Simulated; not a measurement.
# PdAs6Rb2, a composed functional: a self-consistent calculation at fixed positions

Program: an electronic-structure code (development build), plane waves with its own PAW datasets. The cell is a known structure type with other elements put in, at an estimated volume. It was generated, and needn't be a real material.

## Input

Lengths are in Å, energies in eV and positions fractional. Keys for the starting density, mixing and convergence are left out.

```yaml
crystal:
  lattice:
    - [0.0, 4.70210641, 4.70210641]
    - [4.70210641, 0.0, 4.70210641]
    - [4.70210641, 4.70210641, 0.0]
  atoms:
    - { symbol: Pd, position: [0.0, 0.0, 0.0] }
    - { symbol: As, position: [0.79, 0.21, 0.21] }
    - { symbol: As, position: [0.21, 0.79, 0.21] }
    - { symbol: As, position: [0.21, 0.79, 0.79] }
    - { symbol: As, position: [0.79, 0.21, 0.79] }
    - { symbol: As, position: [0.21, 0.21, 0.79] }
    - { symbol: As, position: [0.79, 0.79, 0.21] }
    - { symbol: Rb, position: [0.25, 0.25, 0.25] }
    - { symbol: Rb, position: [0.75, 0.75, 0.75] }
kpoints:
  mp_grid: { grid: [4, 4, 4], shift: [0.0, 0.0, 0.0] }
magnetization:
  spin_polarized: false
scf:
  occupations: { method: fermi_dirac, width: 0.0154 }
  lower_state_search: "off"
hamiltonian:
  pseudopotentials: { kind: paw }
  xc: { exchange: { pbe: 0.54, slater: 0.46 }, correlation: lda }
basis:
  ecutwfc: 420
```

## Result

- Free energy: -42444.0580 eV per cell, -4716.0064 eV per atom (its zero depends on the PAW datasets)
- Energy extrapolated to zero smearing: -42444.0565 eV per cell
- Valence electrons: 126
- k-points at the start of the run: 8
- Spin: not polarised

Electrons near each atom are the smooth valence density's integral over a sphere (radii in Å: Pd 1.40, As 1.40, Rb 1.40). The spheres may overlap, only waves up to 11 Å⁻¹ are summed, and the values aren't ionic charges.

| Atom | Electrons |
|---|---|
| Pd 1 | 20.75 |
| As 2 | 14.77 |
| As 3 | 14.77 |
| As 4 | 14.77 |
| As 5 | 14.77 |
| As 6 | 14.77 |
| As 7 | 14.77 |
| Rb 8 | 7.55 |
| Rb 9 | 7.55 |

Long-wave Fourier components of the smooth valence density, as its integral over the cell times exp(-iG·r), in electrons:

| h k l | d, Å | Re | Im |
|---|---|---|---|
| 0 0 1 | 5.429 | 34.9 | 0.00 |
| 0 1 0 | 5.429 | 34.9 | 0.00 |
| 1 0 0 | 5.429 | 34.9 | 0.00 |
| 1 1 1 | 5.429 | 34.9 | 0.00 |
| 0 1 1 | 4.702 | 30.2 | 0.00 |
| 1 0 1 | 4.702 | 30.2 | 0.00 |
| 1 1 0 | 4.702 | 30.2 | 0.00 |
| 0 1 -1 | 3.325 | 5.65 | 0.00 |
| 1 0 -1 | 3.325 | 5.65 | 0.00 |
| 1 1 2 | 3.325 | 5.65 | 0.00 |
| 1 2 1 | 3.325 | 5.65 | 0.00 |
| 1 -1 0 | 3.325 | 5.65 | 0.00 |
| 2 1 1 | 3.325 | 5.65 | 0.00 |
| 0 1 2 | 2.836 | 7.44 | 0.00 |

This state isn't known to be the ground state.
